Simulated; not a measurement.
# S4GaGeCd, PBE: a self-consistent calculation at fixed positions

Program: an electronic-structure code (development build), plane waves with its own PAW datasets. The cell is a known structure type with other elements put in, then strained and with its atoms displaced. It was generated, and needn't be a real material.

## Input

Lengths are in Å, energies in eV and positions fractional. Keys for the starting density, mixing and convergence are left out.

```yaml
crystal:
  lattice:
    - [3.839671, 0.068762, 0.037134]
    - [-1.860286, 3.45462, 0.045809]
    - [0.120698, 0.241612, 12.317095]
  atoms:
    - { symbol: S, position: [0.091555, 0.036791, 0.335921] }
    - { symbol: S, position: [0.234965, 0.620318, 0.105083] }
    - { symbol: Ga, position: [0.323977, 0.706501, 0.293305] }
    - { symbol: Ge, position: [0.365049, 0.657114, 0.78394] }
    - { symbol: Cd, position: [0.025759, 0.061054, 0.530487] }
    - { symbol: S, position: [0.613957, 0.316876, 0.914299] }
    - { symbol: S, position: [0.275085, 0.597349, 0.610321] }
kpoints:
  mp_grid: { grid: [5, 5, 2], shift: [0.0, 0.0, 0.5] }
magnetization:
  spin_polarized: false
scf:
  occupations: { method: fermi_dirac }
  lower_state_search: "off"
hamiltonian:
  pseudopotentials: { kind: paw }
  xc: pbe
basis:
  ecutwfc: 420
```

## Result

- Free energy: -19938.2487 eV per cell, -2848.3212 eV per atom (its zero depends on the PAW datasets)
- Energy extrapolated to zero smearing: -19938.1739 eV per cell
- Valence electrons: 71
- k-points at the start of the run: 25
- Spin: not polarised

Electrons near each atom are the smooth valence density's integral over a sphere (radii in Å: S 1.32, Ga 1.40, Ge 1.40, Cd 1.40). The spheres may overlap, only waves up to 11 Å⁻¹ are summed, and the values aren't ionic charges.

| Atom | Electrons |
|---|---|
| S 1 | 5.68 |
| S 2 | 4.99 |
| Ga 3 | 12.46 |
| Ge 4 | 12.74 |
| Cd 5 | 19.05 |
| S 6 | 4.96 |
| S 7 | 5.70 |

Long-wave Fourier components of the smooth valence density, as its integral over the cell times exp(-iG·r), in electrons:

| h k l | d, Å | Re | Im |
|---|---|---|---|
| 0 0 1 | 12.309 | -17.3 | 2.96 |
| 0 0 2 | 6.154 | -2.53 | 3.44 |
| 0 0 3 | 4.103 | -8.55 | 10.3 |
| 0 1 0 | 3.486 | 2.17 | 13.0 |
| 1 0 0 | 3.412 | 3.36 | -24.6 |
| 0 1 1 | 3.387 | -13.4 | -1.16 |
| 0 1 -1 | 3.321 | -18.3 | 6.78 |
| 1 0 1 | 3.318 | -19.5 | 1.90 |
| 1 -1 0 | 3.314 | 2.69 | 20.1 |
| 1 0 -1 | 3.259 | -13.9 | 8.99 |
| 1 -1 -1 | 3.201 | -11.0 | -9.42 |
| 1 -1 1 | 3.199 | -18.7 | -0.66 |
| 0 1 2 | 3.083 | 12.3 | -22.4 |
| 0 0 4 | 3.077 | 12.3 | -27.2 |

This state isn't known to be the ground state.
